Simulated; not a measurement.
# MgF6, HSE06: a self-consistent calculation at fixed positions

Program: an electronic-structure code (development build), plane waves with its own PAW datasets. The system is an isolated atom, molecule or cluster in a periodic box.

## Input

Lengths are in Å, energies in eV and positions fractional. Keys for the starting density, mixing and convergence are left out.

```yaml
crystal:
  lattice:
    - [14.803943, 0.0, 0.0]
    - [0.0, 14.803943, 0.0]
    - [0.0, 0.0, 14.803943]
  atoms:
    - { symbol: Mg, position: [0.5, 0.5, 0.5] }
    - { symbol: F, position: [0.630868128, 0.5, 0.5] }
    - { symbol: F, position: [0.5, 0.630868128, 0.5] }
    - { symbol: F, position: [0.369131872, 0.5, 0.5] }
    - { symbol: F, position: [0.5, 0.369131872, 0.5] }
    - { symbol: F, position: [0.5, 0.5, 0.630868128] }
    - { symbol: F, position: [0.5, 0.5, 0.369131872] }
kpoints:
  mp_grid: { grid: [1, 1, 1], shift: [0, 0, 0] }
magnetization:
  spin_polarized: false
scf:
  occupations: { method: fermi_dirac }
hamiltonian:
  pseudopotentials: { kind: paw }
  xc: hse06
basis:
  ecutwfc: 420
```

## Result

- Free energy: -6757.0533 eV per cell, -965.2933 eV per atom (its zero depends on the PAW datasets)
- Valence electrons: 52
- Spin: not polarised

Electrons near each atom are the smooth valence density's integral over a sphere (radii in Å: Mg 1.40, F 0.96). The spheres may overlap, only waves up to 11 Å⁻¹ are summed, and the values aren't ionic charges.

| Atom | Electrons |
|---|---|
| Mg 1 | 10.29 |
| F 2 | 6.44 |
| F 3 | 6.44 |
| F 4 | 6.44 |
| F 5 | 6.44 |
| F 6 | 6.44 |
| F 7 | 6.44 |

Long-wave Fourier components of the smooth valence density, as its integral over the cell times exp(-iG·r), in electrons:

| h k l | d, Å | Re | Im |
|---|---|---|---|
| 0 0 1 | 14.804 | -46.8 | 0.00 |
| 0 1 0 | 14.804 | -46.8 | 0.00 |
| 1 0 0 | 14.804 | -46.8 | 0.00 |
| 0 1 1 | 10.468 | 41.8 | 0.00 |
| 0 1 -1 | 10.468 | 41.8 | 0.00 |
| 1 0 1 | 10.468 | 41.8 | 0.00 |
| 1 0 -1 | 10.468 | 41.8 | 0.00 |
| 1 1 0 | 10.468 | 41.8 | 0.00 |
| 1 -1 0 | 10.468 | 41.8 | 0.00 |
| 1 1 1 | 8.547 | -36.9 | 0.00 |
| 1 1 -1 | 8.547 | -36.9 | 0.00 |
| 1 -1 1 | 8.547 | -36.9 | 0.00 |
| 1 -1 -1 | 8.547 | -36.9 | 0.00 |
| 0 0 2 | 7.402 | 34.9 | 0.00 |

This state isn't known to be the ground state.
